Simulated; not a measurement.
# S4K2Cr2, r2SCAN: a self-consistent calculation at fixed positions

Program: an electronic-structure code (development build), plane waves with its own PAW datasets. The cell is strained, with displaced atoms. It was generated, and needn't be a real material.

## Input

Lengths are in Å, energies in eV and positions fractional. Keys for the starting density, mixing and convergence are left out.

```yaml
crystal:
  lattice:
    - [5.570251, 3.192184, 0.042736]
    - [-1.81769, 3.124529, 0.01424]
    - [1.884527, 1.112156, 7.309681]
  atoms:
    - { symbol: S, position: [0.20553, 0.493574, 0.831493] }
    - { symbol: S, position: [0.68861, 0.964045, 0.834243] }
    - { symbol: S, position: [0.294639, 0.00616, 0.173037] }
    - { symbol: S, position: [0.738351, 0.499703, 0.173652] }
    - { symbol: K, position: [0.97802, 0.503736, 0.525547] }
    - { symbol: K, position: [0.507883, 0.044818, 0.505063] }
    - { symbol: Cr, position: [0.026336, 0.989328, 0.996233] }
    - { symbol: Cr, position: [0.503609, 0.459581, 0.985755] }
kpoints:
  mp_grid: { grid: [3, 5, 3], shift: [0.5, 0.5, 0.0] }
magnetization:
  spin_polarized: true
scf:
  occupations: { method: fermi_dirac }
hamiltonian:
  pseudopotentials: { kind: paw }
  xc: r2scan
basis:
  ecutwfc: 500
```

## Result

- Free energy: -13482.6391 eV per cell, -1685.3299 eV per atom (its zero depends on the PAW datasets)
- Energy extrapolated to zero smearing: -13482.6384 eV per cell
- Valence electrons: 70
- k-points at the start of the run: 23
- Spin: collinear
- Total spin moment of the cell: about 6.0 μB

Electrons near each atom are the smooth valence density's integral over a sphere (radii in Å: S 1.32, K 1.40, Cr 1.40). The spheres may overlap, only waves up to 11 Å⁻¹ are summed, and the values aren't ionic charges. The spin moments are the program's own, from other spheres that don't overlap.

| Atom | Electrons | Spin moment, μB |
|---|---|---|
| S 1 | 5.52 | -0.05 |
| S 2 | 5.52 | -0.06 |
| S 3 | 5.42 | -0.07 |
| S 4 | 5.36 | -0.09 |
| K 5 | 7.86 | 0.00 |
| K 6 | 7.88 | 0.00 |
| Cr 7 | 13.15 | 2.82 |
| Cr 8 | 13.52 | 2.64 |

Long-wave Fourier components of the smooth valence density, as the integral over the cell of the density times exp(-iG·r), in electrons:

| h k l | d, Å | Re | Im |
|---|---|---|---|
| 0 0 1 | 7.295 | 20.3 | 2.72 |
| 1 0 0 | 6.138 | -2.53 | -0.31 |
| 1 0 1 | 5.569 | -0.81 | -1.81 |
| 1 0 -1 | 4.137 | -0.97 | -3.67 |
| 0 0 2 | 3.647 | 24.1 | 0.42 |
| 1 0 2 | 3.639 | 0.95 | -2.56 |
| 0 1 0 | 3.615 | -0.01 | -2.93 |
| 0 1 1 | 3.249 | 0.08 | -1.58 |
| 0 1 -1 | 3.229 | 0.82 | 1.16 |
| 2 0 1 | 3.182 | 7.65 | -2.89 |
| 1 -1 0 | 3.126 | 6.62 | -6.85 |
| 1 1 0 | 3.103 | 5.44 | 1.89 |
| 2 0 0 | 3.069 | 19.0 | -5.03 |
| 1 -1 1 | 3.034 | 18.3 | -3.08 |

This state isn't known to be the ground state.
